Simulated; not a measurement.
# Li8H8Rh2, LDA: a self-consistent calculation at fixed positions

Program: an electronic-structure code (development build), plane waves with its own PAW datasets. The cell is a crystal's, with a point defect. It was generated, and needn't be a real material.

## Input

Lengths are in Å, energies in eV and positions fractional. Keys for the starting density, mixing and convergence are left out.

```yaml
crystal:
  lattice:
    - [-6.673049, -0.038159, 4.314687]
    - [3.238178, -3.09627, 2.035195]
    - [3.369478, 3.320712, 2.178724]
  atoms:
    - { symbol: Li, position: [0.354556, 0.510946, 0.943668] }
    - { symbol: Li, position: [0.791371, 0.986811, 0.396398] }
    - { symbol: Li, position: [0.113887, 0.507714, 0.296392] }
    - { symbol: H, position: [0.609474, 0.98387, 0.761129] }
    - { symbol: Li, position: [0.1868, 0.006993, 0.596759] }
    - { symbol: Li, position: [0.703395, 0.539505, 0.119784] }
    - { symbol: Li, position: [0.395921, 0.00116, 0.200113] }
    - { symbol: Li, position: [0.907537, 0.514567, 0.708627] }
    - { symbol: H, position: [0.465787, 0.240261, 0.839128] }
    - { symbol: H, position: [0.941836, 0.714857, 0.303656] }
    - { symbol: H, position: [0.141319, 0.78675, 0.94785] }
    - { symbol: Li, position: [0.640103, 0.267713, 0.405481] }
    - { symbol: H, position: [0.025078, 0.269927, 0.655952] }
    - { symbol: H, position: [0.534103, 0.793276, 0.183999] }
    - { symbol: H, position: [0.374619, 0.691122, 0.585635] }
    - { symbol: H, position: [0.847259, 0.232014, 0.06075] }
    - { symbol: Rh, position: [0.00547, 0.993494, 0.030096] }
    - { symbol: Rh, position: [0.513084, 0.494078, 0.49233] }
kpoints:
  mp_grid: { grid: [3, 4, 4], shift: [0.0, 0.0, 0.0] }
magnetization:
  spin_polarized: false
scf:
  occupations: { method: fermi_dirac }
hamiltonian:
  pseudopotentials: { kind: paw }
  xc: lda
basis:
  ecutwfc: 420
```

## Result

- Free energy: -14295.0955 eV per cell, -794.1720 eV per atom (its zero depends on the PAW datasets)
- Energy extrapolated to zero smearing: -14295.0357 eV per cell
- Valence electrons: 66
- k-points at the start of the run: 26
- Spin: not polarised

Electrons near each atom are the smooth valence density's integral over a sphere (radii in Å: Li 1.40, H 0.66, Rh 1.40). The spheres may overlap, only waves up to 11 Å⁻¹ are summed, and the values aren't ionic charges.

| Atom | Electrons |
|---|---|
| Li 1 | 2.77 |
| Li 2 | 2.78 |
| Li 3 | 2.76 |
| H 4 | 0.47 |
| Li 5 | 2.63 |
| Li 6 | 2.88 |
| Li 7 | 2.89 |
| Li 8 | 2.79 |
| H 9 | 0.57 |
| H 10 | 0.63 |
| H 11 | 0.62 |
| Li 12 | 4.05 |
| H 13 | 0.58 |
| H 14 | 0.61 |
| H 15 | 0.58 |
| H 16 | 0.57 |
| Rh 17 | 16.09 |
| Rh 18 | 16.22 |

Long-wave Fourier components of the smooth valence density, as its integral over the cell times exp(-iG·r), in electrons:

| h k l | d, Å | Re | Im |
|---|---|---|---|
| 1 0 0 | 7.225 | -0.54 | 1.61 |
| 0 0 1 | 4.909 | -1.68 | -6.75 |
| 1 0 -1 | 4.706 | 21.8 | -2.99 |
| 0 1 0 | 4.628 | -1.75 | -0.33 |
| 1 -1 0 | 4.519 | 22.9 | -4.47 |
| 1 -1 -1 | 3.900 | 1.22 | 2.33 |
| 1 0 1 | 3.623 | 23.5 | -2.67 |
| 2 0 0 | 3.613 | 22.6 | -2.34 |
| 0 1 1 | 3.558 | 21.1 | 0.10 |
| 1 1 0 | 3.477 | 23.4 | -0.48 |
| 2 0 -1 | 3.388 | 2.86 | 5.35 |
| 2 -1 0 | 3.341 | 0.00 | 1.10 |
| 2 -1 -1 | 3.318 | 16.2 | 0.09 |
| 0 1 -1 | 3.204 | 17.8 | 4.47 |

This state isn't known to be the ground state.
